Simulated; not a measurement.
# Pt4Ti4, a composed functional: a self-consistent calculation at fixed positions

Program: an electronic-structure code (development build), plane waves with its own PAW datasets. The cell is strained, with displaced atoms. It was generated, and needn't be a real material.

## Input

Lengths are in Å, energies in eV and positions fractional. Keys for the starting density, mixing and convergence are left out.

```yaml
crystal:
  lattice:
    - [6.213083, 3.236664, -0.07165]
    - [-0.0392, 6.551726, -0.107214]
    - [-0.009021, -0.053607, 3.124492]
  atoms:
    - { symbol: Pt, position: [0.006943, 0.00422, 0.993241] }
    - { symbol: Pt, position: [0.995109, 0.505529, 0.009804] }
    - { symbol: Pt, position: [0.496168, 0.249816, 0.014032] }
    - { symbol: Pt, position: [0.508433, 0.750627, 0.985079] }
    - { symbol: Ti, position: [0.241473, 0.123995, 0.493147] }
    - { symbol: Ti, position: [0.250874, 0.62455, 0.508929] }
    - { symbol: Ti, position: [0.750251, 0.377663, 0.51179] }
    - { symbol: Ti, position: [0.743855, 0.873904, 0.483964] }
kpoints:
  mp_grid: { grid: [3, 3, 6], shift: [0.5, 0.5, 0.0] }
magnetization:
  spin_polarized: false
scf:
  occupations: { method: fermi_dirac, width: 0.0183 }
  lower_state_search: "off"
hamiltonian:
  pseudopotentials: { kind: paw }
  xc:
    exchange: { pbe: { weight: 1.0, kappa: 0.483, mu: 0.2485 } }
    correlation: lda
basis:
  ecutwfc: 420
```

## Result

- Free energy: -60658.1328 eV per cell, -7582.2666 eV per atom (its zero depends on the PAW datasets)
- Energy extrapolated to zero smearing: -60658.1278 eV per cell
- Valence electrons: 120
- k-points at the start of the run: 28
- Spin: not polarised

Electrons near each atom are the smooth valence density's integral over a sphere (radii in Å: Pt 1.40, Ti 1.40). The spheres may overlap, only waves up to 11 Å⁻¹ are summed, and the values aren't ionic charges.

| Atom | Electrons |
|---|---|
| Pt 1 | 17.17 |
| Pt 2 | 17.17 |
| Pt 3 | 17.14 |
| Pt 4 | 17.18 |
| Ti 5 | 11.02 |
| Ti 6 | 10.96 |
| Ti 7 | 11.00 |
| Ti 8 | 11.01 |

Long-wave Fourier components of the smooth valence density, as its integral over the cell times exp(-iG·r), in electrons:

| h k l | d, Å | Re | Im |
|---|---|---|---|
| 1 0 0 | 6.232 | 0.12 | 0.26 |
| 0 1 0 | 5.827 | -0.07 | 0.32 |
| 1 1 0 | 5.768 | -1.31 | -1.92 |
| 1 -1 0 | 3.528 | 1.14 | -0.63 |
| 2 1 0 | 3.489 | 1.85 | -3.13 |
| 1 2 0 | 3.274 | 15.7 | -2.69 |
| 0 0 1 | 3.123 | 15.1 | -0.26 |
| 2 0 0 | 3.116 | 15.0 | -2.26 |
| 0 2 0 | 2.913 | 0.23 | -1.25 |
| 2 2 0 | 2.884 | -0.45 | -0.92 |
| 1 0 -1 | 2.799 | -0.26 | 0.43 |
| 1 0 1 | 2.785 | 0.22 | -0.05 |
| 1 1 -1 | 2.784 | -3.08 | -2.38 |
| 0 1 -1 | 2.784 | 1.63 | 0.23 |

This state isn't known to be the ground state.
